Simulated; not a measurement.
# C5NSH13, r2SCAN: a self-consistent calculation at fixed positions

Program: an electronic-structure code (development build), plane waves with its own PAW datasets. The system is an isolated atom, molecule or cluster in a periodic box.

## Input

Lengths are in Å, energies in eV and positions fractional. Keys for the starting density, mixing and convergence are left out.

```yaml
crystal:
  lattice:
    - [17.333769, 0.0, 0.0]
    - [0.0, 16.980369, 0.0]
    - [0.0, 0.0, 15.896227]
  atoms:
    - { symbol: C, position: [0.449203289, 0.459422862, 0.443613186] }
    - { symbol: C, position: [0.360936919, 0.469355871, 0.431904683] }
    - { symbol: "N", position: [0.459044902, 0.461694648, 0.536172196] }
    - { symbol: S, position: [0.564625403, 0.463422385, 0.546805009] }
    - { symbol: C, position: [0.437352229, 0.389652498, 0.56829551] }
    - { symbol: C, position: [0.576721351, 0.571112694, 0.5490172] }
    - { symbol: C, position: [0.613948755, 0.599470757, 0.468364303] }
    - { symbol: H, position: [0.465849987, 0.404022382, 0.419616509] }
    - { symbol: H, position: [0.47891652, 0.509674341, 0.417627358] }
    - { symbol: H, position: [0.354092194, 0.492863504, 0.363272729] }
    - { symbol: H, position: [0.337402025, 0.503466158, 0.475337208] }
    - { symbol: H, position: [0.33314542, 0.41381407, 0.433966323] }
    - { symbol: H, position: [0.460237446, 0.340078936, 0.538047563] }
    - { symbol: H, position: [0.372972454, 0.385550591, 0.56277173] }
    - { symbol: H, position: [0.446154354, 0.382154266, 0.636727271] }
    - { symbol: H, position: [0.610422473, 0.589669361, 0.603086007] }
    - { symbol: H, position: [0.520628899, 0.599150831, 0.559712048] }
    - { symbol: H, position: [0.576560557, 0.581108644, 0.41659404] }
    - { symbol: H, position: [0.66685458, 0.575351748, 0.463889394] }
    - { symbol: H, position: [0.611319523, 0.659921064, 0.46666887] }
kpoints:
  mp_grid: { grid: [1, 1, 1], shift: [0.0, 0.0, 0.0] }
magnetization:
  spin_polarized: false
scf:
  occupations: { method: fixed }
  lower_state_search: "off"
hamiltonian:
  pseudopotentials: { kind: paw }
  xc: r2scan
basis:
  ecutwfc: 500
```

## Result

- Free energy: -2757.0541 eV per cell, -137.8527 eV per atom (its zero depends on the PAW datasets)
- Valence electrons: 44
- k-points at the start of the run: 1
- Spin: not polarised

Electrons near each atom are the smooth valence density's integral over a sphere (radii in Å: C 1.06, N 1.02, S 1.32, H 0.66). The spheres may overlap, only waves up to 11 Å⁻¹ are summed, and the values aren't ionic charges.

| Atom | Electrons |
|---|---|
| C 1 | 4.74 |
| C 2 | 4.69 |
| N 3 | 5.41 |
| S 4 | 5.62 |
| C 5 | 4.92 |
| C 6 | 4.53 |
| C 7 | 4.82 |
| H 8 | 0.94 |
| H 9 | 0.91 |
| H 10 | 0.79 |
| H 11 | 1.02 |
| H 12 | 0.93 |
| H 13 | 0.95 |
| H 14 | 0.85 |
| H 15 | 0.87 |
| H 16 | 0.89 |
| H 17 | 0.87 |
| H 18 | 0.88 |
| H 19 | 0.99 |
| H 20 | 0.96 |

Long-wave Fourier components of the smooth valence density, as its integral over the cell times exp(-iG·r), in electrons:

| h k l | d, Å | Re | Im |
|---|---|---|---|
| 1 0 0 | 17.334 | -36.5 | -1.64 |
| 0 1 0 | 16.980 | -38.5 | -3.12 |
| 0 0 1 | 15.896 | -40.0 | 1.04 |
| 1 1 0 | 12.130 | 25.1 | 5.15 |
| 1 -1 0 | 12.130 | 38.6 | -1.28 |
| 1 0 1 | 11.716 | 31.2 | -0.85 |
| 1 0 -1 | 11.716 | 35.2 | 2.96 |
| 0 1 1 | 11.605 | 36.4 | 2.11 |
| 0 1 -1 | 11.605 | 33.5 | 2.99 |
| 1 1 1 | 9.643 | -22.0 | -2.74 |
| 1 1 -1 | 9.643 | -23.7 | -5.43 |
| 1 -1 1 | 9.643 | -31.6 | 2.55 |
| 1 -1 -1 | 9.643 | -38.7 | 0.08 |
| 2 0 0 | 8.667 | 19.0 | 1.60 |

This state isn't known to be the ground state.
